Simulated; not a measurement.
# O2Sm2Te, a composed functional: a self-consistent calculation at fixed positions

Program: an electronic-structure code (development build), plane waves with its own PAW datasets. The cell is strained, with displaced atoms. It was generated, and needn't be a real material.

## Input

Lengths are in Å, energies in eV and positions fractional. Keys for the starting density, mixing and convergence are left out.

```yaml
crystal:
  lattice:
    - [-0.012153, 4.040604, -0.013069]
    - [4.038684, -0.012153, 0.007928]
    - [2.000719, 2.034908, -6.384222]
  atoms:
    - { symbol: O, position: [0.273511, 0.742441, 0.487956] }
    - { symbol: O, position: [0.759877, 0.220597, 0.503137] }
    - { symbol: Sm, position: [0.325086, 0.334377, 0.329802] }
    - { symbol: Sm, position: [0.67091, 0.657069, 0.677557] }
    - { symbol: Te, position: [0.994669, 0.010954, 0.00035] }
kpoints:
  mp_grid: { grid: [5, 5, 3], shift: [0.5, 0.5, 0.0] }
magnetization:
  spin_polarized: false
scf:
  occupations: { method: methfessel_paxton, width: 0.0902 }
  lower_state_search: "off"
hamiltonian:
  pseudopotentials: { kind: paw }
  xc:
    exchange: { pbe: { weight: 1.0, kappa: 1.056, mu: 0.176 } }
    correlation: pbesol
basis:
  ecutwfc: 420
```

## Result

- Free energy: -24504.6071 eV per cell, -4900.9214 eV per atom (its zero depends on the PAW datasets)
- Energy extrapolated to zero smearing: -24504.6064 eV per cell
- Valence electrons: 60
- k-points at the start of the run: 38
- Spin: not polarised

Electrons near each atom are the smooth valence density's integral over a sphere (radii in Å: O 0.95, Sm 1.40, Te 1.40). The spheres may overlap, only waves up to 11 Å⁻¹ are summed, and the values aren't ionic charges.

| Atom | Electrons |
|---|---|
| O 1 | 5.69 |
| O 2 | 5.69 |
| Sm 3 | 13.80 |
| Sm 4 | 13.74 |
| Te 5 | 14.14 |

Long-wave Fourier components of the smooth valence density, as its integral over the cell times exp(-iG·r), in electrons:

| h k l | d, Å | Re | Im |
|---|---|---|---|
| 0 0 1 | 6.381 | -9.80 | -0.07 |
| 1 0 1 | 3.859 | -0.78 | 0.50 |
| 0 1 0 | 3.855 | 0.87 | -1.02 |
| 0 1 1 | 3.846 | 0.35 | -0.89 |
| 1 0 0 | 3.845 | 1.09 | 0.30 |
| 0 0 2 | 3.191 | 8.69 | 0.98 |
| 1 0 2 | 2.939 | 26.6 | -0.33 |
| 0 1 -1 | 2.935 | 25.1 | 0.15 |
| 0 1 2 | 2.923 | 25.8 | -1.03 |
| 1 0 -1 | 2.920 | 26.9 | 0.82 |
| 1 -1 0 | 2.865 | 16.9 | 2.60 |
| 1 1 1 | 2.848 | 16.6 | -0.41 |
| 1 -1 1 | 2.621 | 10.3 | -0.54 |
| 1 -1 -1 | 2.607 | 8.19 | -1.24 |

This state isn't known to be the ground state.
